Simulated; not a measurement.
# Pt3S4Cd2, r2SCAN: a self-consistent calculation at fixed positions

Program: an electronic-structure code (development build), plane waves with its own PAW datasets. The cell is a known structure type with other elements put in, at an estimated volume. It was generated, and needn't be a real material.

## Input

Lengths are in Å, energies in eV and positions fractional. Keys for the starting density, mixing and convergence are left out.

```yaml
crystal:
  lattice:
    - [-5.115772, 0.0, 3.010109]
    - [5.115772, 0.0, 3.010109]
    - [0.0, 6.406491, 3.010109]
  atoms:
    - { symbol: Pt, position: [0.0, 0.0, 0.0] }
    - { symbol: S, position: [0.719, 0.049, 0.232] }
    - { symbol: S, position: [0.281, 0.951, 0.768] }
    - { symbol: S, position: [0.951, 0.281, 0.768] }
    - { symbol: S, position: [0.049, 0.719, 0.232] }
    - { symbol: Pt, position: [0.0, 0.5, 0.0] }
    - { symbol: Pt, position: [0.5, 0.0, 0.0] }
    - { symbol: Cd, position: [0.658, 0.658, 0.684] }
    - { symbol: Cd, position: [0.342, 0.342, 0.316] }
kpoints:
  mp_grid: { grid: [4, 4, 3], shift: [0.0, 0.0, 0.0] }
magnetization:
  spin_polarized: false
scf:
  occupations: { method: cold, width: 0.1529 }
  lower_state_search: "off"
hamiltonian:
  pseudopotentials: { kind: paw }
  xc: r2scan
basis:
  ecutwfc: 500
```

## Result

- Free energy: -57770.3729 eV per cell, -6418.9303 eV per atom (its zero depends on the PAW datasets)
- Energy extrapolated to zero smearing: -57770.3792 eV per cell
- Valence electrons: 118
- k-points at the start of the run: 17
- Spin: not polarised

Electrons near each atom are the smooth valence density's integral over a sphere (radii in Å: Pt 1.40, S 1.32, Cd 1.40). The spheres may overlap, only waves up to 11 Å⁻¹ are summed, and the values aren't ionic charges.

| Atom | Electrons |
|---|---|
| Pt 1 | 17.55 |
| S 2 | 5.71 |
| S 3 | 5.71 |
| S 4 | 5.71 |
| S 5 | 5.71 |
| Pt 6 | 17.41 |
| Pt 7 | 17.41 |
| Cd 8 | 18.46 |
| Cd 9 | 18.46 |

Long-wave Fourier components of the smooth valence density, as its integral over the cell times exp(-iG·r), in electrons:

| h k l | d, Å | Re | Im |
|---|---|---|---|
| 0 0 1 | 6.407 | 35.5 | 0.00 |
| 1 -1 0 | 5.116 | 10.5 | 0.00 |
| 0 1 0 | 4.809 | 2.84 | 0.00 |
| 0 1 1 | 4.809 | 2.84 | 0.00 |
| 1 0 0 | 4.809 | 2.84 | 0.00 |
| 1 0 1 | 4.809 | 2.84 | 0.00 |
| 1 -1 1 | 3.998 | -26.7 | 0.00 |
| 1 -1 -1 | 3.998 | -26.7 | 0.00 |
| 0 1 2 | 3.297 | 36.3 | 0.00 |
| 0 1 -1 | 3.297 | 36.3 | 0.00 |
| 1 0 2 | 3.297 | 36.3 | 0.00 |
| 1 0 -1 | 3.297 | 36.3 | 0.00 |
| 0 0 2 | 3.203 | 4.52 | 0.00 |
| 1 1 1 | 3.010 | 26.4 | 0.00 |

This state isn't known to be the ground state.
